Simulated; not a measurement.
# Cu6S8Sb2, r2SCAN: a self-consistent calculation at fixed positions

Program: an electronic-structure code (development build), plane waves with its own PAW datasets. The cell is a known structure type with other elements put in, then strained and with its atoms displaced. It was generated, and needn't be a real material.

## Input

Lengths are in Å, energies in eV and positions fractional. Keys for the starting density, mixing and convergence are left out.

```yaml
crystal:
  lattice:
    - [6.586989, 0.016322, 0.021961]
    - [0.018773, 7.572897, -0.034039]
    - [0.021009, -0.028312, 6.342786]
  atoms:
    - { symbol: Cu, position: [0.167764, 0.004095, 0.506566] }
    - { symbol: Cu, position: [0.842167, 0.502789, 0.989566] }
    - { symbol: S, position: [0.32997, 0.253721, 0.365726] }
    - { symbol: S, position: [0.67708, 0.239588, 0.8549] }
    - { symbol: S, position: [0.673668, 0.754387, 0.869183] }
    - { symbol: S, position: [0.3259, 0.741277, 0.370459] }
    - { symbol: Sb, position: [0.820504, 0.995156, 0.003569] }
    - { symbol: Sb, position: [0.172941, 0.502003, 0.508769] }
    - { symbol: Cu, position: [0.337847, 0.238625, 0.990932] }
    - { symbol: Cu, position: [0.676351, 0.253027, 0.485165] }
    - { symbol: Cu, position: [0.668917, 0.746395, 0.483241] }
    - { symbol: Cu, position: [0.337894, 0.75429, 0.990956] }
    - { symbol: S, position: [0.829977, 0.999777, 0.365376] }
    - { symbol: S, position: [0.17296, 0.503683, 0.87101] }
    - { symbol: S, position: [0.144626, 0.997948, 0.869838] }
    - { symbol: S, position: [0.859716, 0.502076, 0.371979] }
kpoints:
  mp_grid: { grid: [3, 3, 3], shift: [0.0, 0.5, 0.0] }
magnetization:
  spin_polarized: false
scf:
  occupations: { method: gaussian, width: 0.0614 }
  lower_state_search: "off"
hamiltonian:
  pseudopotentials: { kind: paw }
  xc: r2scan
basis:
  ecutwfc: 500
```

## Result

- Free energy: -60035.5147 eV per cell, -3752.2197 eV per atom (its zero depends on the PAW datasets)
- Energy extrapolated to zero smearing: -60035.5147 eV per cell
- Valence electrons: 192
- k-points at the start of the run: 14
- Spin: not polarised

Electrons near each atom are the smooth valence density's integral over a sphere (radii in Å: Cu 1.40, S 1.32, Sb 1.40). The spheres may overlap, only waves up to 11 Å⁻¹ are summed, and the values aren't ionic charges.

| Atom | Electrons |
|---|---|
| Cu 1 | 18.58 |
| Cu 2 | 18.56 |
| S 3 | 5.47 |
| S 4 | 5.50 |
| S 5 | 5.55 |
| S 6 | 5.52 |
| Sb 7 | 13.53 |
| Sb 8 | 13.53 |
| Cu 9 | 18.52 |
| Cu 10 | 18.62 |
| Cu 11 | 18.58 |
| Cu 12 | 18.60 |
| S 13 | 5.52 |
| S 14 | 5.52 |
| S 15 | 5.54 |
| S 16 | 5.55 |

Long-wave Fourier components of the smooth valence density, as the integral over the cell of the density times exp(-iG·r), in electrons:

| h k l | d, Å | Re | Im |
|---|---|---|---|
| 0 1 0 | 7.573 | 1.11 | 0.72 |
| 1 0 0 | 6.587 | -3.36 | 0.77 |
| 0 0 1 | 6.343 | -0.10 | 0.98 |
| 1 1 0 | 4.982 | -2.19 | -8.89 |
| 1 -1 0 | 4.958 | -1.68 | -8.07 |
| 0 1 -1 | 4.884 | -7.83 | 1.92 |
| 0 1 1 | 4.841 | -7.27 | 0.63 |
| 1 0 1 | 4.584 | 2.72 | -7.17 |
| 1 0 -1 | 4.554 | -5.45 | -10.3 |
| 1 -1 1 | 3.927 | -5.59 | -1.52 |
| 1 1 -1 | 3.920 | -9.76 | 0.72 |
| 1 1 1 | 3.916 | -7.50 | 1.27 |
| 1 -1 -1 | 3.885 | -8.38 | -0.10 |
| 0 2 0 | 3.786 | -11.2 | -3.20 |

This state isn't known to be the ground state.
